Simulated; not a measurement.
# ITmO4Bi2, PBE: a self-consistent calculation at fixed positions

Program: an electronic-structure code (development build), plane waves with its own PAW datasets. The cell is strained, with displaced atoms. It was generated, and needn't be a real material.

## Input

Lengths are in Å, energies in eV and positions fractional. Keys for the starting density, mixing and convergence are left out.

```yaml
crystal:
  lattice:
    - [3.805603, -0.002663, 0.037151]
    - [-0.002663, 4.030203, -0.080289]
    - [0.091404, -0.197539, 9.447918]
  atoms:
    - { symbol: I, position: [0.003984, 0.987182, 0.485806] }
    - { symbol: Tm, position: [0.015701, 0.007548, 0.997869], spin: -1.0 }
    - { symbol: O, position: [0.500404, 0.989783, 0.848432] }
    - { symbol: O, position: [0.986595, 0.527278, 0.849552] }
    - { symbol: O, position: [0.506315, 0.046133, 0.140465] }
    - { symbol: O, position: [0.050838, 0.477976, 0.129603] }
    - { symbol: Bi, position: [0.534253, 0.457011, 0.751527] }
    - { symbol: Bi, position: [0.481944, 0.506791, 0.272352] }
kpoints:
  mp_grid: { grid: [5, 5, 2], shift: [0.5, 0.5, 0.5] }
magnetization:
  spin_polarized: true
scf:
  occupations: { method: fermi_dirac, width: 0.0314 }
  lower_state_search: "off"
hamiltonian:
  pseudopotentials: { kind: paw }
  xc: pbe
basis:
  ecutwfc: 420
```

## Result

- Free energy: -47490.4695 eV per cell, -5936.3087 eV per atom (its zero depends on the PAW datasets)
- Valence electrons: 94
- Spin: collinear
- Total spin moment of the cell: about -2.0 μB

Electrons near each atom are the smooth valence density's integral over a sphere (radii in Å: I 1.40, Tm 1.40, O 0.95, Bi 1.40). The spheres may overlap, only waves up to 11 Å⁻¹ are summed, and the values aren't ionic charges. The spin moments are the program's own, from other spheres that don't overlap.

| Atom | Electrons | Spin moment, μB |
|---|---|---|
| I 1 | 15.14 | -0.01 |
| Tm 2 | 20.84 | -1.82 |
| O 3 | 5.71 | -0.03 |
| O 4 | 5.76 | -0.02 |
| O 5 | 5.65 | -0.06 |
| O 6 | 5.66 | -0.05 |
| Bi 7 | 12.96 | 0.00 |
| Bi 8 | 12.70 | 0.00 |

Long-wave Fourier components of the smooth valence density, as its integral over the cell times exp(-iG·r), in electrons:

| h k l | d, Å | Re | Im |
|---|---|---|---|
| 0 0 1 | 9.441 | 18.7 | -0.28 |
| 0 0 2 | 4.720 | 5.84 | 5.64 |
| 0 1 0 | 4.028 | 10.7 | -3.06 |
| 1 0 0 | 3.805 | 10.3 | -2.04 |
| 0 1 -1 | 3.760 | 6.17 | -1.96 |
| 0 1 1 | 3.651 | 7.03 | -3.17 |
| 1 0 1 | 3.553 | 2.68 | -2.31 |
| 1 0 -1 | 3.506 | 11.1 | -1.54 |
| 0 0 3 | 3.147 | -7.47 | -5.45 |
| 0 1 -2 | 3.128 | 44.6 | 1.63 |
| 0 1 2 | 3.004 | 36.9 | 1.94 |
| 1 0 2 | 2.991 | 39.9 | -2.56 |
| 1 0 -2 | 2.935 | 42.0 | -2.78 |
| 1 -1 0 | 2.767 | 21.2 | -3.96 |

This state isn't known to be the ground state. An open f shell has many self-consistent states, and a run often ends in a higher one.
